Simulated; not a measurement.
# In4Tb8, r2SCAN: a self-consistent calculation at fixed positions

Program: an electronic-structure code (development build), plane waves with its own PAW datasets. The cell matches entry 1539393 of the Crystallography Open Database, at 1.036 times its volume per atom.

## Input

Lengths are in Å, energies in eV and positions fractional. Keys for the starting density, mixing and convergence are left out.

```yaml
crystal:
  lattice:
    - [5.42432775, 0.0, 6.7905297]
    - [-2.71216387, 4.69760951, 0.0]
    - [5.42432775, 0.0, -6.7905297]
  atoms:
    - { symbol: In, position: [0.29165, 0.6667, 0.04165] }
    - { symbol: In, position: [0.79165, 0.6667, 0.54165] }
    - { symbol: In, position: [0.2083, 0.3333, 0.4583] }
    - { symbol: In, position: [0.7083, 0.3333, 0.9583] }
    - { symbol: Tb, position: [0.04165, 0.6667, 0.29165], spin: 6.0 }
    - { symbol: Tb, position: [0.54165, 0.6667, 0.79165], spin: 6.0 }
    - { symbol: Tb, position: [0.4583, 0.3333, 0.2083], spin: 6.0 }
    - { symbol: Tb, position: [0.9583, 0.3333, 0.7083], spin: 6.0 }
    - { symbol: Tb, position: [0.0, 0.0, 0.0], spin: 6.0 }
    - { symbol: Tb, position: [0.5, 0.0, 0.5], spin: 6.0 }
    - { symbol: Tb, position: [0.25, 0.0, 0.75], spin: 6.0 }
    - { symbol: Tb, position: [0.75, 0.0, 0.25], spin: 6.0 }
kpoints:
  mp_grid: { grid: [3, 4, 3], shift: [0.0, 0.5, 0.0] }
magnetization:
  spin_polarized: true
scf:
  occupations: { method: cold, width: 0.2874 }
hamiltonian:
  pseudopotentials: { kind: paw }
  xc: r2scan
basis:
  ecutwfc: 500
```

## Result

- Free energy: -102108.4897 eV per cell, -8509.0408 eV per atom (its zero depends on the PAW datasets)
- Energy extrapolated to zero smearing: -102108.5014 eV per cell
- Valence electrons: 204
- k-points at the start of the run: 12
- Spin: collinear

Electrons near each atom are the smooth valence density's integral over a sphere (radii in Å: In 1.40, Tb 1.40). The spheres may overlap, only waves up to 11 Å⁻¹ are summed, and the values aren't ionic charges. The spin moments are the program's own, from other spheres that don't overlap.

| Atom | Electrons | Spin moment, μB |
|---|---|---|
| In 1 | 11.58 | -0.13 |
| In 2 | 11.58 | -0.13 |
| In 3 | 11.58 | -0.13 |
| In 4 | 11.58 | -0.13 |
| Tb 5 | 16.69 | 6.16 |
| Tb 6 | 16.69 | 6.16 |
| Tb 7 | 16.69 | 6.16 |
| Tb 8 | 16.69 | 6.16 |
| Tb 9 | 16.69 | 6.36 |
| Tb 10 | 16.69 | 6.36 |
| Tb 11 | 16.69 | 6.36 |
| Tb 12 | 16.69 | 6.36 |

Long-wave Fourier components of the smooth valence density, as its integral over the cell times exp(-iG·r), in electrons:

| h k l | d, Å | Re | Im |
|---|---|---|---|
| 0 1 0 | 4.698 | 9.36 | 0.00 |
| 1 0 1 | 4.698 | 9.35 | -0.02 |
| 1 -1 1 | 4.698 | 9.35 | -0.02 |
| 1 1 -1 | 3.863 | -14.9 | 0.00 |
| 1 -1 -1 | 3.863 | 14.9 | 0.00 |
| 2 0 0 | 3.863 | 14.9 | 0.00 |
| 0 0 2 | 3.863 | -14.9 | 0.00 |
| 2 -1 0 | 3.863 | -14.9 | 0.00 |
| 0 1 -2 | 3.863 | 14.9 | 0.00 |
| 2 0 -2 | 3.395 | -33.8 | 0.00 |
| 2 1 -2 | 2.752 | 77.9 | 0.00 |
| 2 -1 -2 | 2.752 | 77.9 | 0.00 |
| 3 0 -1 | 2.752 | 77.9 | 0.01 |
| 1 0 -3 | 2.752 | 77.9 | -0.01 |

This state isn't known to be the ground state. An open f shell has many self-consistent states, and a run often ends in a higher one.
